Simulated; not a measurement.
# Sr2S2Cu2F2, r2SCAN: a self-consistent calculation at fixed positions

Program: an electronic-structure code (development build), plane waves with its own PAW datasets. The cell matches entry 1528746 of the Crystallography Open Database, at 1.028 times its volume per atom.

## Input

Lengths are in Å, energies in eV and positions fractional. Keys for the starting density, mixing and convergence are left out.

```yaml
crystal:
  lattice:
    - [3.992775, 0.0, 0.0]
    - [0.0, 3.992775, 0.0]
    - [0.0, 0.0, 8.739494]
  atoms:
    - { symbol: Sr, position: [0.25, 0.25, 0.1677] }
    - { symbol: Sr, position: [0.75, 0.75, 0.8323] }
    - { symbol: S, position: [0.25, 0.25, 0.6648] }
    - { symbol: S, position: [0.75, 0.75, 0.3352] }
    - { symbol: Cu, position: [0.25, 0.75, 0.0] }
    - { symbol: Cu, position: [0.75, 0.25, 0.0] }
    - { symbol: F, position: [0.25, 0.75, 0.5] }
    - { symbol: F, position: [0.75, 0.25, 0.5] }
kpoints:
  mp_grid: { grid: [5, 5, 2], shift: [0.5, 0.5, 0.0] }
magnetization:
  spin_polarized: false
scf:
  occupations: { method: fermi_dirac, width: 0.0299 }
  lower_state_search: "off"
hamiltonian:
  pseudopotentials: { kind: paw }
  xc: r2scan
basis:
  ecutwfc: 500
```

## Result

- Free energy: -23794.9567 eV per cell, -2974.3696 eV per atom (its zero depends on the PAW datasets)
- Energy extrapolated to zero smearing: -23794.9399 eV per cell
- Valence electrons: 84
- k-points at the start of the run: 12
- Spin: not polarised

Electrons near each atom are the smooth valence density's integral over a sphere (radii in Å: Sr 1.40, S 1.32, Cu 1.40, F 0.96). The spheres may overlap, only waves up to 11 Å⁻¹ are summed, and the values aren't ionic charges.

| Atom | Electrons |
|---|---|
| Sr 1 | 8.38 |
| Sr 2 | 8.38 |
| S 3 | 4.91 |
| S 4 | 4.91 |
| Cu 5 | 18.70 |
| Cu 6 | 18.70 |
| F 7 | 6.57 |
| F 8 | 6.57 |

Long-wave Fourier components of the smooth valence density, as its integral over the cell times exp(-iG·r), in electrons:

| h k l | d, Å | Re | Im |
|---|---|---|---|
| 0 0 1 | 8.739 | 26.1 | 0.00 |
| 0 0 2 | 4.370 | 35.1 | 0.00 |
| 0 1 1 | 3.632 | -3.95 | 0.00 |
| 0 1 -1 | 3.632 | 3.95 | 0.00 |
| 1 0 1 | 3.632 | -3.95 | 0.00 |
| 1 0 -1 | 3.632 | 3.95 | 0.00 |
| 0 1 2 | 2.948 | -12.0 | 0.00 |
| 0 1 -2 | 2.948 | 12.0 | 0.00 |
| 1 0 2 | 2.948 | -12.0 | 0.00 |
| 1 0 -2 | 2.948 | 12.0 | 0.00 |
| 0 0 3 | 2.913 | 14.0 | 0.00 |
| 1 1 0 | 2.823 | 25.9 | 0.00 |
| 1 -1 0 | 2.823 | -25.9 | 0.00 |
| 1 1 1 | 2.687 | 15.3 | 0.00 |

This state isn't known to be the ground state.
